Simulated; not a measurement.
# In2HgSe4, Hartree-Fock: a self-consistent calculation at fixed positions

Program: an electronic-structure code (development build), plane waves with its own PAW datasets. The cell is a known structure type with other elements put in, at an estimated volume. It was generated, and needn't be a real material.

## Input

Lengths are in Å, energies in eV and positions fractional. Keys for the starting density, mixing and convergence are left out.

```yaml
crystal:
  lattice:
    - [0.0, 5.864004, 0.0]
    - [5.864004, 0.0, 0.0]
    - [2.932002, 2.932002, -5.863056]
  atoms:
    - { symbol: In, position: [0.75, 0.25, 0.5] }
    - { symbol: Hg, position: [0.0, 0.0, 0.0] }
    - { symbol: Se, position: [0.365, 0.405, 0.73] }
    - { symbol: Se, position: [0.595, 0.095, 0.27] }
    - { symbol: Se, position: [0.905, 0.865, 0.73] }
    - { symbol: Se, position: [0.135, 0.635, 0.27] }
    - { symbol: In, position: [0.5, 0.5, 0.0] }
kpoints:
  mp_grid: { grid: [2, 2, 2], shift: [0, 0, 0] }
magnetization:
  spin_polarized: false
scf:
  occupations: { method: fermi_dirac }
hamiltonian:
  pseudopotentials: { kind: paw }
  xc: hf
basis:
  ecutwfc: 420
```

## Result

The hybrid ran on the mesh above. Its free energy and density were then corrected to a 4×4×3 mesh, by adding the change that a PBE run showed between the two meshes.

- Free energy: -46484.3967 eV per cell, -6640.6281 eV per atom (its zero depends on the PAW datasets)
- Valence electrons: 110
- k-points at the start of the run: 4
- Spin: not polarised

Electrons near each atom are the smooth valence density's integral over a sphere (radii in Å: In 1.40, Hg 1.40, Se 1.40). The spheres may overlap, only waves up to 11 Å⁻¹ are summed, and the values aren't ionic charges.

| Atom | Electrons |
|---|---|
| In 1 | 11.38 |
| Hg 2 | 18.61 |
| Se 3 | 15.14 |
| Se 4 | 15.14 |
| Se 5 | 15.14 |
| Se 6 | 15.14 |
| In 7 | 11.37 |

Long-wave Fourier components of the smooth valence density, as its integral over the cell times exp(-iG·r), in electrons:

| h k l | d, Å | Re | Im |
|---|---|---|---|
| 0 0 1 | 5.863 | 10.1 | 0.00 |
| 0 1 0 | 5.245 | 6.41 | -5.07 |
| 0 1 1 | 5.245 | 6.41 | 5.07 |
| 1 0 0 | 5.245 | 6.41 | 5.07 |
| 1 0 1 | 5.245 | 6.41 | -5.07 |
| 1 1 1 | 4.146 | 14.4 | 0.00 |
| 1 -1 0 | 4.146 | 14.4 | 0.00 |
| 1 1 0 | 3.385 | 30.3 | 46.0 |
| 1 1 2 | 3.385 | 30.3 | -46.0 |
| 1 -1 1 | 3.385 | 30.3 | 46.0 |
| 1 -1 -1 | 3.385 | 30.3 | -46.0 |
| 0 1 2 | 3.252 | 5.36 | -11.0 |
| 0 1 -1 | 3.252 | 5.36 | 11.0 |
| 1 0 2 | 3.252 | 5.36 | 11.0 |

This state isn't known to be the ground state.
